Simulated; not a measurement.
# Ag2In2Se4, r2SCAN: a self-consistent calculation at fixed positions

Program: an electronic-structure code (development build), plane waves with its own PAW datasets. The cell is a slab in vacuum. It was generated, and needn't be a real material.

## Input

Lengths are in Å, energies in eV and positions fractional. Keys for the starting density, mixing and convergence are left out.

```yaml
crystal:
  lattice:
    - [5.987559, 0.0, 0.0]
    - [-2.699345, 6.737332, 0.0]
    - [0.0, 0.0, 21.67459855]
  atoms:
    - { symbol: Ag, position: [0.125609, 0.251034, 0.50794202] }
    - { symbol: Ag, position: [0.82106, 0.622261, 0.45917118] }
    - { symbol: In, position: [0.532621, 0.000476, 0.39216413] }
    - { symbol: In, position: [0.50144, 0.837367, 0.57662088] }
    - { symbol: Se, position: [0.54402, 0.525024, 0.54089208] }
    - { symbol: Se, position: [0.850725, 0.118855, 0.60783587] }
    - { symbol: Se, position: [0.943959, 0.367913, 0.41318202] }
    - { symbol: Se, position: [0.205234, 0.96264, 0.47856948] }
kpoints:
  mp_grid: { grid: [3, 3, 1], shift: [0.0, 0.5, 0.0] }
magnetization:
  spin_polarized: false
scf:
  occupations: { method: fermi_dirac }
  lower_state_search: "off"
hamiltonian:
  pseudopotentials: { kind: paw }
  xc: r2scan
efield:
  axis: 3
  dipole_correction: true
basis:
  ecutwfc: 500
```

## Result

- Free energy: -48342.9467 eV per cell, -6042.8683 eV per atom (its zero depends on the PAW datasets)
- Energy extrapolated to zero smearing: -48342.8398 eV per cell
- Valence electrons: 128
- k-points at the start of the run: 5
- Spin: not polarised

Electrons near each atom are the smooth valence density's integral over a sphere (radii in Å: Ag 1.40, In 1.40, Se 1.40). The spheres may overlap, only waves up to 11 Å⁻¹ are summed, and the values aren't ionic charges.

| Atom | Electrons |
|---|---|
| Ag 1 | 18.10 |
| Ag 2 | 18.15 |
| In 3 | 11.25 |
| In 4 | 11.41 |
| Se 5 | 15.10 |
| Se 6 | 14.95 |
| Se 7 | 14.95 |
| Se 8 | 15.02 |

Long-wave Fourier components of the smooth valence density, as its integral over the cell times exp(-iG·r), in electrons:

| h k l | d, Å | Re | Im |
|---|---|---|---|
| 0 0 1 | 21.675 | -115 | -2.29 |
| 0 0 2 | 10.837 | 82.7 | 4.20 |
| 0 0 3 | 7.225 | -42.9 | -5.52 |
| 0 1 0 | 6.737 | 5.15 | -11.0 |
| 0 1 1 | 6.434 | -1.75 | 13.9 |
| 0 1 -1 | 6.434 | -1.79 | 3.48 |
| 0 1 2 | 5.722 | -5.97 | -11.3 |
| 0 1 -2 | 5.722 | -6.40 | 5.18 |
| 1 0 0 | 5.558 | 9.90 | 12.2 |
| 0 0 4 | 5.419 | 9.96 | 6.16 |
| 1 0 1 | 5.384 | -11.5 | -13.1 |
| 1 0 -1 | 5.384 | -7.88 | -2.65 |
| 1 -1 0 | 5.381 | 1.65 | 11.9 |
| 1 -1 1 | 5.222 | -20.0 | 5.11 |

This state isn't known to be the ground state.
